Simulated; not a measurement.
# Tm4Bi2Os4, PBE: a self-consistent calculation at fixed positions

Program: an electronic-structure code (development build), plane waves with its own PAW datasets. The cell is a known structure type with other elements put in, then strained and with its atoms displaced. It was generated, and needn't be a real material.

## Input

Lengths are in Å, energies in eV and positions fractional. Keys for the starting density, mixing and convergence are left out.

```yaml
crystal:
  lattice:
    - [7.706912, 0.028068, -0.009779]
    - [0.028068, 7.737011, 0.00612]
    - [-0.004558, 0.002852, 3.590626]
  atoms:
    - { symbol: Tm, position: [0.151698, 0.672986, 0.488263] }
    - { symbol: Tm, position: [0.336044, 0.168843, 0.481121] }
    - { symbol: Tm, position: [0.832596, 0.341142, 0.493195] }
    - { symbol: Tm, position: [0.667438, 0.811407, 0.511555] }
    - { symbol: Bi, position: [0.99398, 0.994153, 0.024743] }
    - { symbol: Bi, position: [0.500568, 0.520593, 0.021134] }
    - { symbol: Os, position: [0.383615, 0.870152, 0.983059] }
    - { symbol: Os, position: [0.133237, 0.381992, 0.017691] }
    - { symbol: Os, position: [0.616358, 0.147558, 0.958812] }
    - { symbol: Os, position: [0.878174, 0.635507, 0.966287] }
kpoints:
  mp_grid: { grid: [3, 3, 5], shift: [0.5, 0.5, 0.5] }
magnetization:
  spin_polarized: false
scf:
  occupations: { method: fermi_dirac }
  lower_state_search: "off"
hamiltonian:
  pseudopotentials: { kind: paw }
  xc: pbe
basis:
  ecutwfc: 420
```

## Result

- Free energy: -121974.3156 eV per cell, -12197.4316 eV per atom (its zero depends on the PAW datasets)
- Energy extrapolated to zero smearing: -121973.6468 eV per cell
- Valence electrons: 186
- k-points at the start of the run: 23
- Spin: not polarised

Electrons near each atom are the smooth valence density's integral over a sphere (radii in Å: Tm 1.40, Bi 1.40, Os 1.40). The spheres may overlap, only waves up to 11 Å⁻¹ are summed, and the values aren't ionic charges.

| Atom | Electrons |
|---|---|
| Tm 1 | 21.12 |
| Tm 2 | 21.10 |
| Tm 3 | 21.06 |
| Tm 4 | 21.13 |
| Bi 5 | 12.86 |
| Bi 6 | 12.93 |
| Os 7 | 14.76 |
| Os 8 | 14.74 |
| Os 9 | 14.72 |
| Os 10 | 14.91 |

Long-wave Fourier components of the smooth valence density, as its integral over the cell times exp(-iG·r), in electrons:

| h k l | d, Å | Re | Im |
|---|---|---|---|
| 0 1 0 | 7.737 | -4.58 | 4.42 |
| 1 0 0 | 7.707 | -0.06 | 1.20 |
| 1 1 0 | 5.480 | -23.6 | -0.25 |
| 1 -1 0 | 5.440 | -19.4 | -5.33 |
| 0 2 0 | 3.868 | -24.7 | -2.54 |
| 2 0 0 | 3.853 | -11.0 | -0.39 |
| 0 0 1 | 3.591 | -8.48 | -0.54 |
| 1 2 0 | 3.467 | -15.0 | -0.69 |
| 2 1 0 | 3.459 | 24.7 | 7.49 |
| 1 -2 0 | 3.447 | 23.3 | -7.30 |
| 2 -1 0 | 3.439 | -20.4 | 0.04 |
| 0 1 1 | 3.259 | -1.90 | 1.83 |
| 1 0 -1 | 3.258 | 4.29 | 1.17 |
| 0 1 -1 | 3.255 | 4.48 | -2.02 |

This state isn't known to be the ground state.
